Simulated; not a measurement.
# Cu2S4SnFe, LDA +U: a self-consistent calculation at fixed positions

Program: an electronic-structure code (development build), plane waves with its own PAW datasets. The cell matches entry 1521529 of the Crystallography Open Database, at 0.992 times its volume per atom.

## Input

Lengths are in Å, energies in eV and positions fractional. Keys for the starting density, mixing and convergence are left out.

```yaml
crystal:
  lattice:
    - [5.39892427, 0.0, 0.0]
    - [0.0, 5.39892427, 0.0]
    - [0.0, 0.0, 5.39892427]
  atoms:
    - { symbol: Cu, position: [0.0, 0.5, 0.5003], spin: 1.0 }
    - { symbol: Cu, position: [0.5, 0.0, 0.4997], spin: 1.0 }
    - { symbol: S, position: [0.2552, 0.2551, 0.2554] }
    - { symbol: S, position: [0.2551, 0.7448, 0.7446] }
    - { symbol: S, position: [0.7448, 0.7449, 0.2554] }
    - { symbol: S, position: [0.7449, 0.2552, 0.7446] }
    - { symbol: Sn, position: [0.0, 0.0, 0.0] }
    - { symbol: Fe, position: [0.5, 0.5, 0.0], spin: -4.0 }
kpoints:
  mp_grid: { grid: [4, 4, 4], shift: [0.0, 0.0, 0.0] }
magnetization:
  spin_polarized: true
scf:
  occupations: { method: fermi_dirac }
hamiltonian:
  pseudopotentials: { kind: paw }
  xc: lda
  hubbard:
    projectors: all-electron-ortho-atomic
    sites:
      - { species: Cu, l: d, u_eff: 3.57 }
      - { species: Fe, l: d, u_eff: 3.17 }
basis:
  ecutwfc: 420
```

## Result

- Free energy: -26889.3823 eV per cell, -3361.1728 eV per atom (its zero depends on the PAW datasets)
- Energy extrapolated to zero smearing: -26889.3801 eV per cell
- Valence electrons: 92
- k-points at the start of the run: 18
- Spin: collinear
- Total spin moment of the cell: about -4.0 μB

Electrons near each atom are the smooth valence density's integral over a sphere (radii in Å: Cu 1.40, S 1.32, Sn 1.40, Fe 1.40). The spheres may overlap, only waves up to 11 Å⁻¹ are summed, and the values aren't ionic charges. The spin moments are the program's own, from other spheres that don't overlap.

| Atom | Electrons | Spin moment, μB |
|---|---|---|
| Cu 1 | 18.77 | -0.04 |
| Cu 2 | 18.77 | -0.04 |
| S 3 | 5.46 | -0.05 |
| S 4 | 5.46 | -0.05 |
| S 5 | 5.46 | -0.05 |
| S 6 | 5.46 | -0.05 |
| Sn 7 | 12.49 | -0.01 |
| Fe 8 | 15.50 | -3.24 |

Long-wave Fourier components of the smooth valence density, as the integral over the cell of the density times exp(-iG·r), in electrons:

| h k l | d, Å | Re | Im |
|---|---|---|---|
| 0 0 1 | 5.399 | -9.82 | 0.00 |
| 0 1 0 | 5.399 | -3.33 | 0.00 |
| 1 0 0 | 5.399 | -3.33 | 0.00 |
| 0 1 1 | 3.818 | -3.10 | -0.06 |
| 0 1 -1 | 3.818 | -3.10 | 0.06 |
| 1 0 1 | 3.818 | -3.10 | 0.06 |
| 1 0 -1 | 3.818 | -3.10 | -0.06 |
| 1 1 0 | 3.818 | -9.71 | 0.00 |
| 1 -1 0 | 3.818 | -9.71 | 0.00 |
| 1 1 1 | 3.117 | 49.6 | 11.2 |
| 1 1 -1 | 3.117 | 49.6 | -11.2 |
| 1 -1 1 | 3.117 | 49.6 | -11.2 |
| 1 -1 -1 | 3.117 | 49.6 | 11.2 |
| 0 0 2 | 2.700 | 37.2 | 0.00 |

This state isn't known to be the ground state.
